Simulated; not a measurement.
# Cd2Hg2O4F, r2SCAN: a self-consistent calculation at fixed positions

Program: an electronic-structure code (development build), plane waves with its own PAW datasets. The cell is a crystal's, with a point defect. It was generated, and needn't be a real material.

## Input

Lengths are in Å, energies in eV and positions fractional. Keys for the starting density, mixing and convergence are left out.

```yaml
crystal:
  lattice:
    - [3.116693, 5.238004, -0.094528]
    - [3.133946, -1.755886, -0.013268]
    - [-2.9225, -1.672238, -5.915037]
  atoms:
    - { symbol: Cd, position: [0.989999, 0.988518, 0.990474] }
    - { symbol: Cd, position: [0.499033, 0.540142, 0.005921] }
    - { symbol: Hg, position: [0.478719, 0.000931, 0.496676] }
    - { symbol: Hg, position: [0.987387, 0.47267, 0.49788] }
    - { symbol: O, position: [0.266524, 0.588382, 0.200177] }
    - { symbol: O, position: [0.758873, 0.124516, 0.198203] }
    - { symbol: O, position: [0.234364, 0.876882, 0.799194] }
    - { symbol: O, position: [0.727344, 0.398207, 0.78822] }
    - { symbol: F, position: [0.446447, 0.500615, 0.648233] }
kpoints:
  mp_grid: { grid: [3, 5, 3], shift: [0.0, 0.5, 0.5] }
magnetization:
  spin_polarized: false
scf:
  occupations: { method: cold, width: 0.1286 }
  lower_state_search: "off"
hamiltonian:
  pseudopotentials: { kind: paw }
  xc: r2scan
total_charge: -1
basis:
  ecutwfc: 500
```

## Result

- Free energy: -47254.5541 eV per cell, -5250.5060 eV per atom (its zero depends on the PAW datasets)
- Energy extrapolated to zero smearing: -47254.5563 eV per cell
- Valence electrons: 112
- k-points at the start of the run: 23
- Spin: not polarised

Electrons near each atom are the smooth valence density's integral over a sphere (radii in Å: Cd 1.40, Hg 1.40, O 0.95, F 0.96). The spheres may overlap, only waves up to 11 Å⁻¹ are summed, and the values aren't ionic charges.

| Atom | Electrons |
|---|---|
| Cd 1 | 18.67 |
| Cd 2 | 18.72 |
| Hg 3 | 19.02 |
| Hg 4 | 18.69 |
| O 5 | 5.61 |
| O 6 | 5.64 |
| O 7 | 5.62 |
| O 8 | 5.67 |
| F 9 | 6.96 |

Long-wave Fourier components of the smooth valence density, as its integral over the cell times exp(-iG·r), in electrons:

| h k l | d, Å | Re | Im |
|---|---|---|---|
| 0 0 1 | 5.965 | 3.33 | 5.23 |
| 1 0 0 | 5.518 | -6.54 | -2.15 |
| 1 0 -1 | 5.333 | 1.92 | 5.88 |
| 0 1 0 | 3.463 | -6.28 | 1.93 |
| 0 1 -1 | 3.413 | 4.80 | 10.2 |
| 1 0 1 | 3.396 | 4.52 | -0.28 |
| 1 0 -2 | 3.267 | 3.09 | -7.35 |
| 1 1 -1 | 3.127 | 42.3 | -2.89 |
| 1 -1 0 | 3.059 | -3.26 | 4.62 |
| 2 0 -1 | 3.044 | -5.97 | -8.92 |
| 0 0 2 | 2.983 | 35.1 | -4.37 |
| 1 1 0 | 2.822 | 19.3 | -3.69 |
| 2 0 0 | 2.759 | 35.4 | 9.32 |
| 1 -1 -1 | 2.724 | 29.9 | -1.67 |

This state isn't known to be the ground state.
